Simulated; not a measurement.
# SrO3Co, a composed functional: a self-consistent calculation at fixed positions

Program: an electronic-structure code (development build), plane waves with its own PAW datasets. The cell is a crystal's, with a point defect. It was generated, and needn't be a real material.

## Input

Lengths are in Å, energies in eV and positions fractional. Keys for the starting density, mixing and convergence are left out.

```yaml
crystal:
  lattice:
    - [3.873021, -0.04654, 0.005882]
    - [-0.04654, 3.938039, -0.007256]
    - [0.005882, -0.007256, 3.849798]
  atoms:
    - { symbol: Sr, position: [0.982116, 0.943417, 0.964055] }
    - { symbol: O, position: [0.47585, 0.510254, 0.505392] }
    - { symbol: Co, position: [0.497372, 0.473499, 0.919763], spin: 3.0 }
    - { symbol: O, position: [0.031336, 0.51895, 0.521688] }
    - { symbol: O, position: [0.488964, 0.958102, 0.499584] }
kpoints:
  mp_grid: { grid: [5, 5, 5], shift: [0, 0, 0] }
magnetization:
  spin_polarized: true
scf:
  occupations: { method: fermi_dirac, width: 0.0983 }
hamiltonian:
  pseudopotentials: { kind: paw }
  xc:
    exchange: pbe
    correlation: pbe
    exx: { coeff: 0.302, omega: 0.103 }
basis:
  ecutwfc: 420
```

## Result

- Free energy: -10364.3876 eV per cell, -2072.8775 eV per atom (its zero depends on the PAW datasets)
- Energy extrapolated to zero smearing: -10364.3827 eV per cell
- Valence electrons: 45
- k-points at the start of the run: 63
- Spin: collinear
- Total spin moment of the cell: about 1.0 μB

Electrons near each atom are the smooth valence density's integral over a sphere (radii in Å: Sr 1.40, O 0.95, Co 1.39). The spheres may overlap, only waves up to 11 Å⁻¹ are summed, and the values aren't ionic charges. The spin moments are the program's own, from other spheres that don't overlap.

| Atom | Electrons | Spin moment, μB |
|---|---|---|
| Sr 1 | 8.18 | 0.00 |
| O 2 | 5.72 | -0.12 |
| Co 3 | 17.47 | 1.30 |
| O 4 | 5.53 | -0.16 |
| O 5 | 5.49 | -0.27 |

Long-wave Fourier components of the smooth valence density, as the integral over the cell of the density times exp(-iG·r), in electrons:

| h k l | d, Å | Re | Im |
|---|---|---|---|
| 0 1 0 | 3.937 | -13.1 | 1.99 |
| 1 0 0 | 3.872 | -12.9 | -1.56 |
| 0 0 1 | 3.850 | 3.04 | 8.97 |
| 1 -1 0 | 2.794 | 11.8 | -0.94 |
| 0 1 -1 | 2.758 | -3.09 | 3.47 |
| 0 1 1 | 2.748 | -2.04 | -7.77 |
| 1 0 1 | 2.734 | -2.41 | -2.55 |
| 1 1 0 | 2.728 | 11.6 | 4.32 |
| 1 0 -1 | 2.726 | -2.67 | 6.44 |
| 1 -1 1 | 2.267 | 16.5 | 1.69 |
| 1 -1 -1 | 2.256 | 14.7 | -9.15 |
| 1 1 -1 | 2.227 | 16.1 | -2.55 |
| 1 1 1 | 2.226 | 13.4 | 8.07 |
| 0 2 0 | 1.969 | 19.0 | 5.04 |

This state isn't known to be the ground state. A hybrid can settle in a wrong state on a partly filled d or f shell, so these values are doubtful.
